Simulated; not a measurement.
# As2, r2SCAN: a self-consistent calculation at fixed positions

Program: an electronic-structure code (development build), plane waves with its own PAW datasets. The cell is a known structure type with other elements put in, then strained and with its atoms displaced. It was generated, and needn't be a real material.

## Input

Lengths are in Å, energies in eV and positions fractional. Keys for the starting density, mixing and convergence are left out.

```yaml
crystal:
  lattice:
    - [1.585477, 2.783414, 0.061146]
    - [-1.534586, 2.754032, 0.007629]
    - [0.08642, 0.06412, 5.183512]
  atoms:
    - { symbol: As, position: [0.33497, 0.327454, 0.253371] }
    - { symbol: As, position: [0.691009, 0.645759, 0.747009] }
kpoints:
  mp_grid: { grid: [7, 7, 4], shift: [0.5, 0.5, 0.5] }
magnetization:
  spin_polarized: false
scf:
  occupations: { method: fermi_dirac }
  lower_state_search: "off"
hamiltonian:
  pseudopotentials: { kind: paw }
  xc: r2scan
basis:
  ecutwfc: 500
```

## Result

- Free energy: -9727.5271 eV per cell, -4863.7636 eV per atom (its zero depends on the PAW datasets)
- Energy extrapolated to zero smearing: -9727.5046 eV per cell
- Valence electrons: 30
- k-points at the start of the run: 98
- Spin: not polarised

Electrons near each atom are the smooth valence density's integral over a sphere (radii in Å: As 1.40). The spheres may overlap, only waves up to 11 Å⁻¹ are summed, and the values aren't ionic charges.

| Atom | Electrons |
|---|---|
| As 1 | 13.63 |
| As 2 | 13.63 |

Long-wave Fourier components of the smooth valence density, as its integral over the cell times exp(-iG·r), in electrons:

| h k l | d, Å | Re | Im |
|---|---|---|---|
| 0 0 1 | 5.180 | -0.51 | 0.00 |
| 1 1 0 | 2.768 | -9.80 | -0.02 |
| 1 0 0 | 2.738 | -8.12 | 0.66 |
| 0 1 0 | 2.696 | -9.94 | -0.84 |
| 0 0 2 | 2.590 | -17.9 | 0.04 |
| 1 1 1 | 2.466 | 14.9 | 0.02 |
| 1 0 1 | 2.463 | -15.3 | 1.27 |
| 1 1 -1 | 2.417 | -14.3 | -0.05 |
| 0 1 -1 | 2.409 | 14.3 | 1.23 |
| 1 0 -1 | 2.380 | 15.1 | -1.22 |
| 0 1 1 | 2.375 | -13.8 | -1.15 |
| 1 0 2 | 1.922 | 6.44 | -0.54 |
| 1 1 2 | 1.915 | 6.62 | 0.00 |
| 0 1 -2 | 1.884 | 6.75 | 0.59 |

This state isn't known to be the ground state.
